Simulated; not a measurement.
# Cu2O2, r2SCAN: a self-consistent calculation at fixed positions

Program: an electronic-structure code (development build), plane waves with its own PAW datasets. The cell is a known structure type with other elements put in, at an estimated volume. It was generated, and needn't be a real material.

## Input

Lengths are in Å, energies in eV and positions fractional. Keys for the starting density, mixing and convergence are left out.

```yaml
crystal:
  lattice:
    - [4.2740777, 2.13703885, 2.13703885]
    - [2.13703885, 4.2740777, 2.13703885]
    - [2.13703885, 2.13703885, 4.2740777]
  atoms:
    - { symbol: Cu, position: [0.0, 0.0, 0.0], spin: 1.0 }
    - { symbol: Cu, position: [0.5, 0.5, 0.5], spin: 1.0 }
    - { symbol: O, position: [0.25, 0.25, 0.25] }
    - { symbol: O, position: [0.75, 0.75, 0.75] }
kpoints:
  mp_grid: { grid: [7, 7, 7], shift: [0.0, 0.0, 0.0] }
magnetization:
  spin_polarized: true
scf:
  occupations: { method: fermi_dirac, width: 0.0278 }
hamiltonian:
  pseudopotentials: { kind: paw }
  xc: r2scan
basis:
  ecutwfc: 500
```

## Result

- Free energy: -14396.7363 eV per cell, -3599.1841 eV per atom (its zero depends on the PAW datasets)
- Energy extrapolated to zero smearing: -14396.7349 eV per cell
- Valence electrons: 50
- k-points at the start of the run: 44
- Spin: collinear
- Total spin moment of the cell: about 2.0 μB

Electrons near each atom are the smooth valence density's integral over a sphere (radii in Å: Cu 1.40, O 0.95). The spheres may overlap, only waves up to 11 Å⁻¹ are summed, and the values aren't ionic charges. The spin moments are the program's own, from other spheres that don't overlap.

| Atom | Electrons | Spin moment, μB |
|---|---|---|
| Cu 1 | 18.44 | 0.64 |
| Cu 2 | 18.44 | 0.64 |
| O 3 | 5.64 | 0.38 |
| O 4 | 5.64 | 0.38 |

Long-wave Fourier components of the smooth valence density, as its integral over the cell times exp(-iG·r), in electrons:

| h k l | d, Å | Re | Im |
|---|---|---|---|
| 0 1 1 | 2.468 | 18.6 | 0.00 |
| 1 0 1 | 2.468 | 18.6 | 0.00 |
| 1 1 0 | 2.468 | 18.6 | 0.00 |
| 2 2 2 | 2.468 | 18.6 | 0.00 |
| 1 1 2 | 2.137 | 30.5 | 0.00 |
| 1 2 1 | 2.137 | 30.5 | 0.00 |
| 2 1 1 | 2.137 | 30.5 | 0.00 |
| 0 1 -1 | 1.511 | 21.1 | 0.00 |
| 1 0 -1 | 1.511 | 21.1 | 0.00 |
| 1 -1 0 | 1.511 | 21.1 | 0.00 |
| 3 3 2 | 1.511 | 21.1 | 0.00 |
| 2 3 3 | 1.511 | 21.1 | 0.00 |
| 3 2 3 | 1.511 | 21.1 | 0.00 |
| 0 0 2 | 1.289 | 11.8 | 0.00 |

This state isn't known to be the ground state.
